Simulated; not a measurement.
# BeRb2F6, a composed functional: a self-consistent calculation at fixed positions

Program: an electronic-structure code (development build), plane waves with its own PAW datasets. The cell is a known structure type with other elements put in, at an estimated volume. It was generated, and needn't be a real material.

## Input

Lengths are in Å, energies in eV and positions fractional. Keys for the starting density, mixing and convergence are left out.

```yaml
crystal:
  lattice:
    - [0.0, 4.218, 4.218]
    - [4.218, 0.0, 4.218]
    - [4.218, 4.218, 0.0]
  atoms:
    - { symbol: Be, position: [0.0, 0.0, 0.0] }
    - { symbol: Rb, position: [0.25, 0.25, 0.25] }
    - { symbol: Rb, position: [0.75, 0.75, 0.75] }
    - { symbol: F, position: [0.798, 0.202, 0.202] }
    - { symbol: F, position: [0.202, 0.798, 0.202] }
    - { symbol: F, position: [0.202, 0.798, 0.798] }
    - { symbol: F, position: [0.798, 0.202, 0.798] }
    - { symbol: F, position: [0.202, 0.202, 0.798] }
    - { symbol: F, position: [0.798, 0.798, 0.202] }
kpoints:
  mp_grid: { grid: [2, 2, 2], shift: [0, 0, 0] }
magnetization:
  spin_polarized: false
scf:
  occupations: { method: fermi_dirac }
hamiltonian:
  pseudopotentials: { kind: paw }
  xc:
    exchange: pbe
    correlation: pbe
    exx: { coeff: 0.15, omega: 0.249 }
basis:
  ecutwfc: 420
```

## Result

The hybrid ran on the mesh above. Its free energy and density were then corrected to a 4×4×4 mesh, by adding the change that a PBE run showed between the two meshes.

- Free energy: -11481.4144 eV per cell, -1275.7127 eV per atom (its zero depends on the PAW datasets)
- Valence electrons: 62
- k-points at the start of the run: 3
- Spin: not polarised

Electrons near each atom are the smooth valence density's integral over a sphere (radii in Å: Be 1.31, Rb 1.40, F 0.96). The spheres may overlap, only waves up to 11 Å⁻¹ are summed, and the values aren't ionic charges.

| Atom | Electrons |
|---|---|
| Be 1 | 4.57 |
| Rb 2 | 7.46 |
| Rb 3 | 7.46 |
| F 4 | 6.62 |
| F 5 | 6.62 |
| F 6 | 6.62 |
| F 7 | 6.62 |
| F 8 | 6.62 |
| F 9 | 6.62 |

Long-wave Fourier components of the smooth valence density, as its integral over the cell times exp(-iG·r), in electrons:

| h k l | d, Å | Re | Im |
|---|---|---|---|
| 0 0 1 | 4.870 | 12.5 | 0.00 |
| 0 1 0 | 4.870 | 12.5 | 0.00 |
| 1 0 0 | 4.870 | 12.5 | 0.00 |
| 1 1 1 | 4.870 | 12.5 | 0.00 |
| 0 1 1 | 4.218 | 3.93 | 0.00 |
| 1 0 1 | 4.218 | 3.93 | 0.00 |
| 1 1 0 | 4.218 | 3.93 | 0.00 |
| 0 1 -1 | 2.983 | 1.73 | 0.00 |
| 1 0 -1 | 2.983 | 1.73 | 0.00 |
| 1 1 2 | 2.983 | 1.73 | 0.00 |
| 1 2 1 | 2.983 | 1.73 | 0.00 |
| 1 -1 0 | 2.983 | 1.73 | 0.00 |
| 2 1 1 | 2.983 | 1.73 | 0.00 |
| 0 1 2 | 2.543 | -1.62 | 0.00 |

This state isn't known to be the ground state.
